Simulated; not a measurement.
# In4S4, r2SCAN: a self-consistent calculation at fixed positions

Program: an electronic-structure code (development build), plane waves with its own PAW datasets. The cell is a crystal's, with a point defect. It was generated, and needn't be a real material. It carries a charge of +2 e.

## Input

Lengths are in Å, energies in eV and positions fractional. Keys for the starting density, mixing and convergence are left out.

```yaml
crystal:
  lattice:
    - [4.47246, -0.012489, -0.02518]
    - [-0.029922, 10.66538, 0.019104]
    - [-0.022334, 0.007073, 4.032029]
  atoms:
    - { symbol: In, position: [0.097942, 0.111751, 0.294069] }
    - { symbol: In, position: [0.913324, 0.878287, 0.771797] }
    - { symbol: In, position: [0.606859, 0.364291, 0.776989] }
    - { symbol: S, position: [0.395916, 0.624754, 0.257026] }
    - { symbol: In, position: [0.516609, 0.860887, 0.244851] }
    - { symbol: S, position: [0.519272, 0.135022, 0.80571] }
    - { symbol: S, position: [0.005065, 0.658004, 0.718776] }
    - { symbol: S, position: [0.961837, 0.334751, 0.2507] }
kpoints:
  mp_grid: { grid: [4, 2, 5], shift: [0.0, 0.0, 0.5] }
magnetization:
  spin_polarized: false
scf:
  occupations: { method: fermi_dirac, width: 0.0158 }
  lower_state_search: "off"
hamiltonian:
  pseudopotentials: { kind: paw }
  xc: r2scan
total_charge: 2
basis:
  ecutwfc: 500
```

## Result

- Free energy: -26085.0473 eV per cell, -3260.6309 eV per atom (its zero depends on the PAW datasets)
- Energy extrapolated to zero smearing: -26085.0464 eV per cell
- Valence electrons: 74
- k-points at the start of the run: 22
- Spin: not polarised

Electrons near each atom are the smooth valence density's integral over a sphere (radii in Å: In 1.40, S 1.32). The spheres may overlap, only waves up to 11 Å⁻¹ are summed, and the values aren't ionic charges.

| Atom | Electrons |
|---|---|
| In 1 | 11.19 |
| In 2 | 11.47 |
| In 3 | 11.14 |
| S 4 | 4.85 |
| In 5 | 11.38 |
| S 6 | 5.16 |
| S 7 | 4.93 |
| S 8 | 5.20 |

Long-wave Fourier components of the smooth valence density, as the integral over the cell of the density times exp(-iG·r), in electrons:

| h k l | d, Å | Re | Im |
|---|---|---|---|
| 0 1 0 | 10.665 | 11.9 | 0.34 |
| 0 2 0 | 5.333 | -5.74 | 11.6 |
| 1 0 0 | 4.472 | -0.23 | 5.50 |
| 1 -1 0 | 4.133 | 6.32 | -1.89 |
| 1 1 0 | 4.116 | 5.51 | -2.56 |
| 0 0 1 | 4.032 | 0.99 | -0.29 |
| 0 1 1 | 3.776 | 0.32 | -6.99 |
| 0 1 -1 | 3.767 | -1.29 | 6.83 |
| 0 3 0 | 3.555 | -4.28 | -0.35 |
| 1 -2 0 | 3.436 | 18.9 | 6.74 |
| 1 2 0 | 3.417 | -15.8 | -10.5 |
| 0 2 1 | 3.221 | -10.7 | 3.68 |
| 0 2 -1 | 3.211 | 9.77 | 5.16 |
| 1 0 -1 | 3.011 | 9.68 | 0.99 |

This state isn't known to be the ground state.
